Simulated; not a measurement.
# LaBiF6, a composed functional: a self-consistent calculation at fixed positions

Program: an electronic-structure code (development build), plane waves with its own PAW datasets. The cell is a known structure type with other elements put in, at an estimated volume. It was generated, and needn't be a real material.

## Input

Lengths are in Å, energies in eV and positions fractional. Keys for the starting density, mixing and convergence are left out.

```yaml
crystal:
  lattice:
    - [5.552715, 0.0, 0.0]
    - [-2.776357, 4.808795, 0.0]
    - [0.0, -3.205859, 4.997904]
  atoms:
    - { symbol: La, position: [0.5, 0.0, 0.5] }
    - { symbol: Bi, position: [0.0, 0.0, 0.0] }
    - { symbol: F, position: [0.399, 0.214, 0.24] }
    - { symbol: F, position: [0.026, 0.425, 0.24] }
    - { symbol: F, position: [0.815, 0.841, 0.24] }
    - { symbol: F, position: [0.601, 0.786, 0.76] }
    - { symbol: F, position: [0.974, 0.575, 0.76] }
    - { symbol: F, position: [0.185, 0.159, 0.76] }
kpoints:
  mp_grid: { grid: [2, 3, 2], shift: [0, 0, 0] }
magnetization:
  spin_polarized: false
scf:
  occupations: { method: fermi_dirac }
hamiltonian:
  pseudopotentials: { kind: paw }
  xc:
    exchange: pbe
    correlation: pbe
    exx: { coeff: 0.417, omega: 0.129 }
basis:
  ecutwfc: 420
```

## Result

The hybrid ran on the mesh above. Its free energy and density were then corrected to a 4×5×4 mesh, by adding the change that a PBE run showed between the two meshes.

- Free energy: -23513.9573 eV per cell, -2939.2447 eV per atom (its zero depends on the PAW datasets)
- Valence electrons: 68
- k-points at the start of the run: 8
- Spin: not polarised

Electrons near each atom are the smooth valence density's integral over a sphere (radii in Å: La 1.40, Bi 1.40, F 0.96). The spheres may overlap, only waves up to 11 Å⁻¹ are summed, and the values aren't ionic charges.

| Atom | Electrons |
|---|---|
| La 1 | 7.83 |
| Bi 2 | 13.40 |
| F 3 | 6.82 |
| F 4 | 6.82 |
| F 5 | 6.82 |
| F 6 | 6.82 |
| F 7 | 6.82 |
| F 8 | 6.82 |

Long-wave Fourier components of the smooth valence density, as its integral over the cell times exp(-iG·r), in electrons:

| h k l | d, Å | Re | Im |
|---|---|---|---|
| 0 0 1 | 4.998 | 6.79 | 0.00 |
| 0 1 -1 | 4.579 | 11.9 | 0.00 |
| 1 0 0 | 4.579 | 11.9 | 0.00 |
| 1 -1 0 | 4.579 | 11.9 | 0.00 |
| 1 0 -1 | 4.048 | 14.1 | 0.00 |
| 1 -1 1 | 4.048 | 14.1 | 0.00 |
| 0 1 0 | 4.048 | 14.1 | 0.00 |
| 0 1 -2 | 2.956 | 13.9 | 0.00 |
| 1 0 1 | 2.956 | 13.9 | 0.00 |
| 1 -1 -1 | 2.956 | 13.9 | 0.00 |
| 1 1 -1 | 2.776 | -3.27 | 0.00 |
| 1 -2 1 | 2.776 | -3.28 | 0.00 |
| 2 -1 0 | 2.776 | -3.27 | 0.00 |
| 1 0 -2 | 2.545 | -2.37 | 0.00 |

This state isn't known to be the ground state.
